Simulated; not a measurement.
# AsFe, a composed functional: a self-consistent calculation at fixed positions

Program: an electronic-structure code (development build), plane waves with its own PAW datasets. The cell is a known structure type with other elements put in, at an estimated volume. It was generated, and needn't be a real material.

## Input

Lengths are in Å, energies in eV and positions fractional. Keys for the starting density, mixing and convergence are left out.

```yaml
crystal:
  lattice:
    - [1.749757, 3.030664, 0.0]
    - [-1.749757, 3.030664, 0.0]
    - [0.0, -2.020443, 3.140331]
  atoms:
    - { symbol: As, position: [0.0, 0.0, 0.0] }
    - { symbol: Fe, position: [0.5, 0.5, 0.5] }
kpoints:
  mp_grid: { grid: [6, 6, 6], shift: [0.0, 0.0, 0.0] }
magnetization:
  spin_polarized: false
scf:
  occupations: { method: cold, width: 0.0491 }
  lower_state_search: "off"
hamiltonian:
  pseudopotentials: { kind: paw }
  xc: { exchange: rpbe, correlation: pbe }
basis:
  ecutwfc: 420
```

## Result

- Free energy: -9346.2487 eV per cell, -4673.1244 eV per atom (its zero depends on the PAW datasets)
- Energy extrapolated to zero smearing: -9346.2479 eV per cell
- Valence electrons: 31
- k-points at the start of the run: 32
- Spin: not polarised

Electrons near each atom are the smooth valence density's integral over a sphere (radii in Å: As 1.40, Fe 1.40). The spheres may overlap, only waves up to 11 Å⁻¹ are summed, and the values aren't ionic charges.

| Atom | Electrons |
|---|---|
| As 1 | 14.08 |
| Fe 2 | 15.55 |

Long-wave Fourier components of the smooth valence density, as its integral over the cell times exp(-iG·r), in electrons:

| h k l | d, Å | Re | Im |
|---|---|---|---|
| 0 0 1 | 3.140 | -1.40 | 0.00 |
| 0 1 0 | 2.885 | -1.44 | 0.00 |
| 1 0 0 | 2.885 | -1.44 | 0.00 |
| 1 1 -1 | 2.885 | -1.44 | 0.00 |
| 0 1 -1 | 2.549 | 19.1 | 0.00 |
| 1 0 -1 | 2.549 | 19.1 | 0.00 |
| 1 1 0 | 2.549 | 19.1 | 0.00 |
| 0 1 1 | 1.860 | 14.4 | 0.00 |
| 1 0 1 | 1.860 | 14.4 | 0.00 |
| 1 1 -2 | 1.860 | 14.4 | 0.00 |
| 1 2 -1 | 1.750 | 13.5 | 0.00 |
| 1 -1 0 | 1.750 | 13.5 | 0.00 |
| 2 1 -1 | 1.750 | 13.5 | 0.00 |
| 0 1 -2 | 1.600 | -0.99 | 0.00 |

This state isn't known to be the ground state.
